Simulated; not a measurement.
# NbH2, a composed functional: a self-consistent calculation at fixed positions

Program: an electronic-structure code (development build), plane waves with its own PAW datasets. The cell is strained, with displaced atoms. It was generated, and needn't be a real material.

## Input

Lengths are in Å, energies in eV and positions fractional. Keys for the starting density, mixing and convergence are left out.

```yaml
crystal:
  lattice:
    - [0.001247, 2.283522, 2.286079]
    - [2.285984, 0.002965, 2.284361]
    - [2.286213, 2.282032, 0.002736]
  atoms:
    - { symbol: Nb, position: [0.021944, 0.830654, 0.987679] }
    - { symbol: H, position: [0.106666, 0.302152, 0.230864] }
    - { symbol: H, position: [0.791054, 0.771157, 0.799448] }
kpoints:
  mp_grid: { grid: [7, 7, 7], shift: [0.0, 0.5, 0.0] }
magnetization:
  spin_polarized: false
scf:
  occupations: { method: gaussian, width: 0.1948 }
  lower_state_search: "off"
hamiltonian:
  pseudopotentials: { kind: paw }
  xc: { exchange: rpw86, correlation: pbe }
basis:
  ecutwfc: 420
```

## Result

- Free energy: -4619.9553 eV per cell, -1539.9851 eV per atom (its zero depends on the PAW datasets)
- Energy extrapolated to zero smearing: -4619.9444 eV per cell
- Valence electrons: 15
- k-points at the start of the run: 172
- Spin: not polarised

Electrons near each atom are the smooth valence density's integral over a sphere (radii in Å: Nb 1.40, H 0.66). The spheres may overlap, only waves up to 11 Å⁻¹ are summed, and the values aren't ionic charges.

| Atom | Electrons |
|---|---|
| Nb 1 | 12.12 |
| H 2 | 0.95 |
| H 3 | 1.09 |

Long-wave Fourier components of the smooth valence density, as its integral over the cell times exp(-iG·r), in electrons:

| h k l | d, Å | Re | Im |
|---|---|---|---|
| 1 1 1 | 2.639 | 2.23 | 4.90 |
| 1 0 0 | 2.638 | 6.46 | -0.58 |
| 0 0 1 | 2.635 | 6.10 | 0.44 |
| 0 1 0 | 2.635 | 2.65 | 5.12 |
| 0 1 1 | 2.285 | 0.91 | 4.71 |
| 1 1 0 | 2.284 | 1.83 | 3.70 |
| 1 0 1 | 2.281 | 3.93 | -0.46 |
| 1 2 1 | 1.616 | -0.41 | 1.88 |
| 2 1 1 | 1.616 | 1.72 | 1.75 |
| 1 0 -1 | 1.615 | 2.99 | -0.23 |
| 1 1 2 | 1.615 | 1.57 | 1.94 |
| 1 -1 0 | 1.614 | 1.35 | -1.86 |
| 0 1 -1 | 1.612 | 1.99 | 1.80 |
| 1 2 2 | 1.379 | -0.26 | 0.93 |

This state isn't known to be the ground state.
